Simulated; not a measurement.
# Si6Lu3Pt6, a composed functional: a self-consistent calculation at fixed positions

Program: an electronic-structure code (development build), plane waves with its own PAW datasets. The cell is a slab in vacuum. It was generated, and needn't be a real material.

## Input

Lengths are in Å, energies in eV and positions fractional. Keys for the starting density, mixing and convergence are left out.

```yaml
crystal:
  lattice:
    - [4.217464, 0.0, 0.0]
    - [2.045013, 5.43103, 0.0]
    - [0.0, 0.0, 23.13771]
  atoms:
    - { symbol: Si, position: [0.230038, 0.521747, 0.144294] }
    - { symbol: Si, position: [0.084192, 0.82858, 0.310441] }
    - { symbol: Si, position: [0.931878, 0.1342, 0.476191] }
    - { symbol: Si, position: [0.60767, 0.777433, 0.020748] }
    - { symbol: Si, position: [0.462651, 0.080295, 0.186568] }
    - { symbol: Si, position: [0.290913, 0.394792, 0.353008] }
    - { symbol: Lu, position: [0.912207, 0.153938, 0.081348] }
    - { symbol: Lu, position: [0.766677, 0.450938, 0.247647] }
    - { symbol: Lu, position: [0.599201, 0.771668, 0.413438] }
    - { symbol: Pt, position: [0.213363, 0.575434, 0.039862] }
    - { symbol: Pt, position: [0.049121, 0.882632, 0.204891] }
    - { symbol: Pt, position: [0.891328, 0.192125, 0.370051] }
    - { symbol: Pt, position: [0.640943, 0.726404, 0.122354] }
    - { symbol: Pt, position: [0.490754, 0.034182, 0.290988] }
    - { symbol: Pt, position: [0.33118, 0.334349, 0.454351] }
kpoints:
  mp_grid: { grid: [5, 4, 1], shift: [0.5, 0.0, 0.0] }
magnetization:
  spin_polarized: false
scf:
  occupations: { method: gaussian, width: 0.0275 }
  lower_state_search: "off"
hamiltonian:
  pseudopotentials: { kind: paw }
  xc: { exchange: r2scan, correlation: pbesol }
basis:
  ecutwfc: 500
```

## Result

- Free energy: -123424.9150 eV per cell, -8228.3277 eV per atom (its zero depends on the PAW datasets)
- Energy extrapolated to zero smearing: -123424.9148 eV per cell
- Valence electrons: 207
- k-points at the start of the run: 11
- Spin: not polarised

Electrons near each atom are the smooth valence density's integral over a sphere (radii in Å: Si 1.40, Lu 1.40, Pt 1.40). The spheres may overlap, only waves up to 11 Å⁻¹ are summed, and the values aren't ionic charges.

| Atom | Electrons |
|---|---|
| Si 1 | 3.79 |
| Si 2 | 3.80 |
| Si 3 | 3.34 |
| Si 4 | 3.44 |
| Si 5 | 3.83 |
| Si 6 | 3.88 |
| Lu 7 | 22.63 |
| Lu 8 | 22.69 |
| Lu 9 | 22.64 |
| Pt 10 | 17.09 |
| Pt 11 | 17.32 |
| Pt 12 | 17.32 |
| Pt 13 | 17.32 |
| Pt 14 | 17.32 |
| Pt 15 | 17.11 |

Long-wave Fourier components of the smooth valence density, as its integral over the cell times exp(-iG·r), in electrons:

| h k l | d, Å | Re | Im |
|---|---|---|---|
| 0 0 1 | 23.138 | 2.13 | -133 |
| 0 0 2 | 11.569 | -0.85 | 0.37 |
| 0 0 3 | 7.713 | 3.38 | -49.6 |
| 0 0 4 | 5.784 | -2.32 | -1.30 |
| 0 1 0 | 5.431 | 3.66 | -0.91 |
| 0 1 1 | 5.287 | -4.42 | 5.22 |
| 0 1 -1 | 5.287 | -5.65 | 22.8 |
| 0 1 2 | 4.916 | 0.86 | 2.11 |
| 0 1 -2 | 4.916 | -24.1 | -5.82 |
| 0 0 5 | 4.628 | 3.46 | -50.3 |
| 0 1 3 | 4.441 | 4.37 | -13.2 |
| 0 1 -3 | 4.441 | 0.59 | -7.61 |
| 0 1 4 | 3.959 | -43.8 | -14.5 |
| 0 1 -4 | 3.959 | -0.21 | -1.85 |

This state isn't known to be the ground state.
